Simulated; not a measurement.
# VF3K, revPBE with spin-orbit coupling: a self-consistent calculation at fixed positions

Program: an electronic-structure code (development build), plane waves with its own PAW datasets. The cell matches entry 4344527 of the Crystallography Open Database, at 0.968 times its volume per atom.

## Input

Lengths are in Å, energies in eV and positions fractional. Keys for the starting density, mixing and convergence are left out.

```yaml
crystal:
  lattice:
    - [4.08590465, 0.0, 0.0]
    - [0.0, 4.08590465, 0.0]
    - [0.0, 0.0, 4.08590465]
  atoms:
    - { symbol: V, position: [0.5, 0.5, 0.5], spin: 2, spin_axis: [1.0, 0.0, 0.0] }
    - { symbol: F, position: [0.5, 0.5, 0.0] }
    - { symbol: F, position: [0.0, 0.5, 0.5] }
    - { symbol: F, position: [0.5, 0.0, 0.5] }
    - { symbol: K, position: [0.0, 0.0, 0.0] }
kpoints:
  mp_grid: { grid: [5, 5, 5], shift: [0.0, 0.0, 0.0] }
magnetization:
  noncollinear: true
  spin_orbit: true
scf:
  occupations: { method: fermi_dirac }
hamiltonian:
  pseudopotentials: { kind: paw_fr }
  xc: revpbe
basis:
  ecutwfc: 420
```

## Result

- Free energy: -6890.7773 eV per cell, -1378.1555 eV per atom (its zero depends on the PAW datasets)
- Energy extrapolated to zero smearing: -6890.7763 eV per cell
- Valence electrons: 43
- k-points at the start of the run: 18
- Spin: spinor wavefunctions
- Total spin moment of the cell: about (3.0, 0.0, 0.0) μB

Electrons near each atom are the smooth valence density's integral over a sphere (radii in Å: V 1.40, F 0.96, K 1.40). The spheres may overlap, only waves up to 11 Å⁻¹ are summed, and the values aren't ionic charges. The spin moments are the program's own, under a smooth weight round each atom that overlaps its neighbours', so an atom can show some of a neighbour's spin and they needn't add up to the total.

| Atom | Electrons | Spin moment (x, y, z), μB |
|---|---|---|
| V 1 | 12.50 | 2.41, 0.00, 0.00 |
| F 2 | 6.76 | 0.25, 0.00, 0.00 |
| F 3 | 6.76 | 0.25, 0.00, 0.00 |
| F 4 | 6.76 | 0.25, 0.00, 0.00 |
| K 5 | 7.84 | 0.01, 0.00, 0.00 |

Long-wave Fourier components of the smooth valence density, as its integral over the cell times exp(-iG·r), in electrons:

| h k l | d, Å | Re | Im |
|---|---|---|---|
| 0 0 1 | 4.086 | -9.84 | 0.00 |
| 0 1 0 | 4.086 | -9.84 | 0.00 |
| 1 0 0 | 4.086 | -9.84 | 0.00 |
| 0 1 1 | 2.889 | 7.67 | 0.00 |
| 0 1 -1 | 2.889 | 7.67 | 0.00 |
| 1 0 1 | 2.889 | 7.67 | 0.00 |
| 1 0 -1 | 2.889 | 7.67 | 0.00 |
| 1 1 0 | 2.889 | 7.67 | 0.00 |
| 1 -1 0 | 2.889 | 7.67 | 0.00 |
| 1 1 1 | 2.359 | 11.0 | 0.00 |
| 1 1 -1 | 2.359 | 11.0 | 0.00 |
| 1 -1 1 | 2.359 | 11.0 | 0.00 |
| 1 -1 -1 | 2.359 | 11.0 | 0.00 |
| 0 0 2 | 2.043 | 21.3 | 0.00 |

This state isn't known to be the ground state.
